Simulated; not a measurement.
# Pt4Hg2Se6, a composed functional: a self-consistent calculation at fixed positions

Program: an electronic-structure code (development build), plane waves with its own PAW datasets. The cell is a known structure type with other elements put in, at an estimated volume, with no exact symmetry. It was generated, and needn't be a real material.

## Input

Lengths are in Å, energies in eV and positions fractional. Keys for the starting density, mixing and convergence are left out.

```yaml
crystal:
  lattice:
    - [7.24425515, -0.16325486, -0.00557589]
    - [-0.16325486, 7.18105781, 0.10165713]
    - [-0.00401879, 0.07326459, 5.17926382]
  atoms:
    - { symbol: Pt, position: [0.010128, 0.006211, 0.008611] }
    - { symbol: Pt, position: [0.479317, 0.998935, 0.968196] }
    - { symbol: Pt, position: [0.993583, 0.509742, 0.008688] }
    - { symbol: Pt, position: [0.517869, 0.516286, 0.010018] }
    - { symbol: Hg, position: [0.333319, 0.636752, 0.395072] }
    - { symbol: Hg, position: [0.691443, 0.347238, 0.620427] }
    - { symbol: Se, position: [0.831491, 0.194401, 0.245722] }
    - { symbol: Se, position: [0.815195, 0.656065, 0.234912] }
    - { symbol: Se, position: [0.361736, 0.199148, 0.24439] }
    - { symbol: Se, position: [0.17296, 0.809433, 0.787944] }
    - { symbol: Se, position: [0.658858, 0.836344, 0.729152] }
    - { symbol: Se, position: [0.18325, 0.346117, 0.708363] }
kpoints:
  mp_grid: { grid: [3, 3, 4], shift: [0.5, 0.5, 0.5] }
magnetization:
  spin_polarized: false
scf:
  occupations: { method: fermi_dirac }
  lower_state_search: "off"
hamiltonian:
  pseudopotentials: { kind: paw }
  xc:
    exchange: { pbe: { weight: 1.0, kappa: 1.033, mu: 0.1021 } }
    correlation: { pbe: { weight: 1.0, beta: 0.0417 } }
basis:
  ecutwfc: 420
```

## Result

- Free energy: -109167.9131 eV per cell, -9097.3261 eV per atom (its zero depends on the PAW datasets)
- Energy extrapolated to zero smearing: -109167.7962 eV per cell
- Valence electrons: 208
- k-points at the start of the run: 18
- Spin: not polarised

Electrons near each atom are the smooth valence density's integral over a sphere (radii in Å: Pt 1.40, Hg 1.40, Se 1.40). The spheres may overlap, only waves up to 11 Å⁻¹ are summed, and the values aren't ionic charges.

| Atom | Electrons |
|---|---|
| Pt 1 | 17.08 |
| Pt 2 | 17.18 |
| Pt 3 | 17.27 |
| Pt 4 | 16.81 |
| Hg 5 | 18.58 |
| Hg 6 | 18.58 |
| Se 7 | 15.13 |
| Se 8 | 15.40 |
| Se 9 | 15.03 |
| Se 10 | 15.18 |
| Se 11 | 15.12 |
| Se 12 | 14.89 |

Long-wave Fourier components of the smooth valence density, as the integral over the cell of the density times exp(-iG·r), in electrons:

| h k l | d, Å | Re | Im |
|---|---|---|---|
| 1 0 0 | 7.239 | -7.04 | 1.54 |
| 0 1 0 | 7.173 | -16.1 | -0.41 |
| 1 -1 0 | 5.215 | -4.81 | -1.08 |
| 0 0 1 | 5.178 | 34.2 | 0.76 |
| 1 1 0 | 4.984 | 6.02 | -3.24 |
| 0 1 1 | 4.256 | 6.08 | 12.7 |
| 1 0 -1 | 4.212 | 4.77 | 1.15 |
| 1 0 1 | 4.210 | 18.9 | -1.91 |
| 0 1 -1 | 4.143 | 25.7 | -0.31 |
| 1 -1 -1 | 3.713 | 12.7 | -5.60 |
| 1 -1 1 | 3.636 | -0.05 | -19.7 |
| 1 1 1 | 3.626 | -13.4 | -8.30 |
| 2 0 0 | 3.619 | -4.51 | 3.73 |
| 0 2 0 | 3.587 | 0.72 | -1.55 |

This state isn't known to be the ground state.
